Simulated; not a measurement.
# Sr2O6NH3Rh, PBE: a self-consistent calculation at fixed positions

Program: an electronic-structure code (development build), plane waves with its own PAW datasets. The cell is a crystal's, with a point defect. It was generated, and needn't be a real material.

## Input

Lengths are in Å, energies in eV and positions fractional. Keys for the starting density, mixing and convergence are left out.

```yaml
crystal:
  lattice:
    - [3.583324, 5.970738, 0.111737]
    - [-3.455704, 5.897056, -0.114846]
    - [0.122098, -0.000967, 3.841291]
  atoms:
    - { symbol: Sr, position: [0.656866, 0.667547, 0.013463] }
    - { symbol: Sr, position: [0.325762, 0.325858, 0.015642] }
    - { symbol: O, position: [0.981669, 0.211123, 0.013874] }
    - { symbol: O, position: [0.185529, 0.815856, 0.99867] }
    - { symbol: O, position: [0.793399, 0.00148, 0.00429] }
    - { symbol: "N", position: [0.008026, 0.007062, 0.001789] }
    - { symbol: O, position: [0.443834, 0.998052, 0.519364] }
    - { symbol: O, position: [0.00625, 0.550732, 0.48533] }
    - { symbol: O, position: [0.545284, 0.461529, 0.509838] }
    - { symbol: H, position: [0.295637, 0.025884, 0.517176] }
    - { symbol: H, position: [0.01537, 0.685729, 0.505136] }
    - { symbol: H, position: [0.689575, 0.305819, 0.491594] }
    - { symbol: Rh, position: [0.044549, 0.111723, 0.46445] }
kpoints:
  mp_grid: { grid: [3, 3, 5], shift: [0.5, 0.0, 0.5] }
magnetization:
  spin_polarized: false
scf:
  occupations: { method: fermi_dirac }
  lower_state_search: "off"
hamiltonian:
  pseudopotentials: { kind: paw }
  xc: pbe
basis:
  ecutwfc: 420
```

## Result

- Free energy: -17324.0394 eV per cell, -1332.6184 eV per atom (its zero depends on the PAW datasets)
- Energy extrapolated to zero smearing: -17323.9861 eV per cell
- Valence electrons: 81
- k-points at the start of the run: 23
- Spin: not polarised

Electrons near each atom are the smooth valence density's integral over a sphere (radii in Å: Sr 1.40, O 0.95, N 1.02, H 0.66, Rh 1.40). The spheres may overlap, only waves up to 11 Å⁻¹ are summed, and the values aren't ionic charges.

| Atom | Electrons |
|---|---|
| Sr 1 | 7.95 |
| Sr 2 | 7.96 |
| O 3 | 6.01 |
| O 4 | 5.87 |
| O 5 | 5.56 |
| N 6 | 6.04 |
| O 7 | 5.80 |
| O 8 | 5.80 |
| O 9 | 5.70 |
| H 10 | 1.24 |
| H 11 | 1.09 |
| H 12 | 0.88 |
| Rh 13 | 16.83 |

Long-wave Fourier components of the smooth valence density, as its integral over the cell times exp(-iG·r), in electrons:

| h k l | d, Å | Re | Im |
|---|---|---|---|
| 1 0 0 | 6.104 | 15.1 | -4.52 |
| 0 1 0 | 5.991 | 12.4 | -9.92 |
| 1 1 0 | 5.933 | 8.81 | -13.4 |
| 0 0 1 | 3.835 | 0.34 | -3.95 |
| 1 -1 0 | 3.514 | 17.8 | 4.03 |
| 2 1 0 | 3.478 | 11.1 | -8.07 |
| 1 2 0 | 3.416 | 5.52 | -12.2 |
| 1 0 1 | 3.331 | -1.49 | 0.30 |
| 0 1 -1 | 3.314 | 3.61 | 7.57 |
| 1 1 -1 | 3.223 | 5.22 | 9.92 |
| 1 1 1 | 3.219 | 1.36 | 7.93 |
| 1 0 -1 | 3.170 | -0.45 | 7.63 |
| 0 1 1 | 3.152 | -0.23 | 5.34 |
| 2 0 0 | 3.052 | 16.5 | -6.47 |

This state isn't known to be the ground state.
